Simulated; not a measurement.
# Pt4Ba4, a composed functional: a self-consistent calculation at fixed positions

Program: an electronic-structure code (development build), plane waves with its own PAW datasets. The cell is strained, with displaced atoms. It was generated, and needn't be a real material.

## Input

Lengths are in Å, energies in eV and positions fractional. Keys for the starting density, mixing and convergence are left out.

```yaml
crystal:
  lattice:
    - [2.616988, 4.747782, -5.469711]
    - [-2.663705, 4.70908, -0.053066]
    - [2.487697, 4.541789, 5.242948]
  atoms:
    - { symbol: Pt, position: [0.021021, 0.034653, 0.935798] }
    - { symbol: Pt, position: [0.546957, 0.897613, 0.529699] }
    - { symbol: Pt, position: [0.245524, 0.02481, 0.778708] }
    - { symbol: Pt, position: [0.763279, 0.990385, 0.271776] }
    - { symbol: Ba, position: [0.117699, 0.214773, 0.307947] }
    - { symbol: Ba, position: [0.536327, 0.343269, 0.837894] }
    - { symbol: Ba, position: [0.402152, 0.725085, 0.158824] }
    - { symbol: Ba, position: [0.960361, 0.714867, 0.696527] }
kpoints:
  mp_grid: { grid: [3, 4, 3], shift: [0.5, 0.0, 0.0] }
magnetization:
  spin_polarized: false
scf:
  occupations: { method: fermi_dirac }
  lower_state_search: "off"
hamiltonian:
  pseudopotentials: { kind: paw }
  xc:
    exchange: { pbe: { weight: 1.0, kappa: 0.571, mu: 0.211 } }
    correlation: pbesol
basis:
  ecutwfc: 420
```

## Result

- Free energy: -73843.1492 eV per cell, -9230.3937 eV per atom (its zero depends on the PAW datasets)
- Energy extrapolated to zero smearing: -73843.0921 eV per cell
- Valence electrons: 112
- k-points at the start of the run: 19
- Spin: not polarised

Electrons near each atom are the smooth valence density's integral over a sphere (radii in Å: Pt 1.40, Ba 1.40). The spheres may overlap, only waves up to 11 Å⁻¹ are summed, and the values aren't ionic charges.

| Atom | Electrons |
|---|---|
| Pt 1 | 17.54 |
| Pt 2 | 16.93 |
| Pt 3 | 17.61 |
| Pt 4 | 16.88 |
| Ba 5 | 7.39 |
| Ba 6 | 7.41 |
| Ba 7 | 7.54 |
| Ba 8 | 7.44 |

Long-wave Fourier components of the smooth valence density, as the integral over the cell of the density times exp(-iG·r), in electrons:

| h k l | d, Å | Re | Im |
|---|---|---|---|
| 1 0 0 | 7.031 | 1.68 | -3.47 |
| 0 0 1 | 6.765 | 2.60 | 9.46 |
| 1 0 -1 | 5.353 | -1.85 | -14.2 |
| 1 1 0 | 4.867 | 1.44 | -10.1 |
| 0 1 1 | 4.789 | 0.80 | -8.57 |
| 1 1 1 | 4.673 | 46.6 | -3.35 |
| 0 1 0 | 4.602 | 50.2 | 5.22 |
| 1 0 1 | 4.506 | 36.7 | -7.88 |
| 2 1 0 | 3.587 | -17.0 | -1.85 |
| 2 0 0 | 3.515 | 7.49 | -8.77 |
| 1 -1 -1 | 3.495 | -18.0 | -15.8 |
| 1 1 -1 | 3.485 | 12.1 | -4.44 |
| 0 1 2 | 3.457 | 13.3 | 18.1 |
| 0 0 2 | 3.383 | -13.4 | 11.9 |

This state isn't known to be the ground state.
